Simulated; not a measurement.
# H2Br2, r2SCAN: a self-consistent calculation at fixed positions

Program: an electronic-structure code (development build), plane waves with its own PAW datasets. The cell is strained, with displaced atoms. It was generated, and needn't be a real material.

## Input

Lengths are in Å, energies in eV and positions fractional. Keys for the starting density, mixing and convergence are left out.

```yaml
crystal:
  lattice:
    - [-2.9212, 5.9e-05, 2.921178]
    - [2.921305, 4.4e-05, 2.921284]
    - [-1.5e-05, 5.842586, 0.000103]
  atoms:
    - { symbol: H, position: [0.002113, 0.012562, 0.012468] }
    - { symbol: H, position: [0.505851, 0.503288, 0.498747] }
    - { symbol: Br, position: [0.010597, 0.009536, 0.509732] }
    - { symbol: Br, position: [0.499829, 0.500499, 0.996463] }
kpoints:
  mp_grid: { grid: [4, 4, 3], shift: [0.5, 0.5, 0.5] }
magnetization:
  spin_polarized: false
scf:
  occupations: { method: fermi_dirac, width: 0.0187 }
  lower_state_search: "off"
hamiltonian:
  pseudopotentials: { kind: paw }
  xc: r2scan
basis:
  ecutwfc: 500
```

## Result

- Free energy: -5612.2006 eV per cell, -1403.0502 eV per atom (its zero depends on the PAW datasets)
- Energy extrapolated to zero smearing: -5612.2006 eV per cell
- Valence electrons: 16
- k-points at the start of the run: 24
- Spin: not polarised

Electrons near each atom are the smooth valence density's integral over a sphere (radii in Å: H 0.66, Br 1.40). The spheres may overlap, only waves up to 11 Å⁻¹ are summed, and the values aren't ionic charges.

| Atom | Electrons |
|---|---|
| H 1 | 0.31 |
| H 2 | 0.31 |
| Br 3 | 5.79 |
| Br 4 | 5.79 |

Long-wave Fourier components of the smooth valence density, as its integral over the cell times exp(-iG·r), in electrons:

| h k l | d, Å | Re | Im |
|---|---|---|---|
| 0 0 1 | 5.843 | 0.01 | 0.39 |
| 0 1 0 | 4.131 | -0.01 | -0.29 |
| 1 0 0 | 4.131 | -0.01 | -0.28 |
| 0 1 1 | 3.373 | -5.79 | 0.25 |
| 0 1 -1 | 3.373 | -5.81 | 0.07 |
| 1 0 1 | 3.373 | -5.78 | 0.29 |
| 1 0 -1 | 3.373 | -5.81 | 0.11 |
| 0 0 2 | 2.921 | 6.06 | -0.27 |
| 1 -1 0 | 2.921 | 6.09 | 0.02 |
| 1 1 0 | 2.921 | 6.07 | -0.40 |
| 1 1 1 | 2.613 | 0.03 | 0.37 |
| 1 -1 1 | 2.613 | 0.00 | 0.20 |
| 1 -1 -1 | 2.613 | 0.00 | -0.09 |
| 1 1 -1 | 2.613 | 0.00 | 0.09 |

This state isn't known to be the ground state.
